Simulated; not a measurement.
# NiAg2H2, PBE: a self-consistent calculation at fixed positions

Program: an electronic-structure code (development build), plane waves with its own PAW datasets. The cell is a known structure type with other elements put in, then strained and with its atoms displaced. It was generated, and needn't be a real material.

## Input

Lengths are in Å, energies in eV and positions fractional. Keys for the starting density, mixing and convergence are left out.

```yaml
crystal:
  lattice:
    - [3.688816, -0.027851, 0.010854]
    - [-1.868528, 3.367435, -0.012734]
    - [0.015989, -0.012429, 5.558158]
  atoms:
    - { symbol: Ni, position: [0.021843, 0.004149, 0.010548], spin: 2.0 }
    - { symbol: Ag, position: [0.349914, 0.664842, 0.188494] }
    - { symbol: Ag, position: [0.63521, 0.326861, 0.799386] }
    - { symbol: H, position: [0.322919, 0.669264, 0.45361] }
    - { symbol: H, position: [0.663442, 0.30354, 0.547553] }
kpoints:
  mp_grid: { grid: [6, 5, 3], shift: [0.5, 0.5, 0.0] }
magnetization:
  spin_polarized: true
scf:
  occupations: { method: fermi_dirac, width: 0.0312 }
hamiltonian:
  pseudopotentials: { kind: paw }
  xc: pbe
basis:
  ecutwfc: 420
```

## Result

- Free energy: -21047.0715 eV per cell, -4209.4143 eV per atom (its zero depends on the PAW datasets)
- Energy extrapolated to zero smearing: -21047.0658 eV per cell
- Valence electrons: 58
- k-points at the start of the run: 45
- Spin: collinear, with every site's spin moment under 0.01 μB

Electrons near each atom are the smooth valence density's integral over a sphere (radii in Å: Ni 1.38, Ag 1.40, H 0.66). The spheres may overlap, only waves up to 11 Å⁻¹ are summed, and the values aren't ionic charges.

| Atom | Electrons |
|---|---|
| Ni 1 | 17.88 |
| Ag 2 | 18.39 |
| Ag 3 | 18.42 |
| H 4 | 0.70 |
| H 5 | 0.77 |

Long-wave Fourier components of the smooth valence density, as its integral over the cell times exp(-iG·r), in electrons:

| h k l | d, Å | Re | Im |
|---|---|---|---|
| 0 0 1 | 5.558 | 26.0 | -0.65 |
| 0 1 0 | 3.353 | 0.56 | -0.78 |
| 1 -1 0 | 3.252 | 3.17 | -1.75 |
| 1 0 0 | 3.212 | -3.16 | -2.72 |
| 0 1 -1 | 2.877 | -10.6 | 0.83 |
| 0 1 1 | 2.866 | 29.9 | -0.12 |
| 1 -1 1 | 2.816 | 31.7 | -1.33 |
| 1 -1 -1 | 2.798 | -10.2 | -0.19 |
| 1 0 1 | 2.785 | -9.31 | -4.57 |
| 0 0 2 | 2.779 | -4.10 | -3.13 |
| 1 0 -1 | 2.777 | 26.3 | -0.79 |
| 0 1 -2 | 2.144 | 7.90 | 1.36 |
| 0 1 2 | 2.135 | 27.0 | -0.09 |
| 1 -1 2 | 2.120 | 25.7 | -1.09 |

This state isn't known to be the ground state.
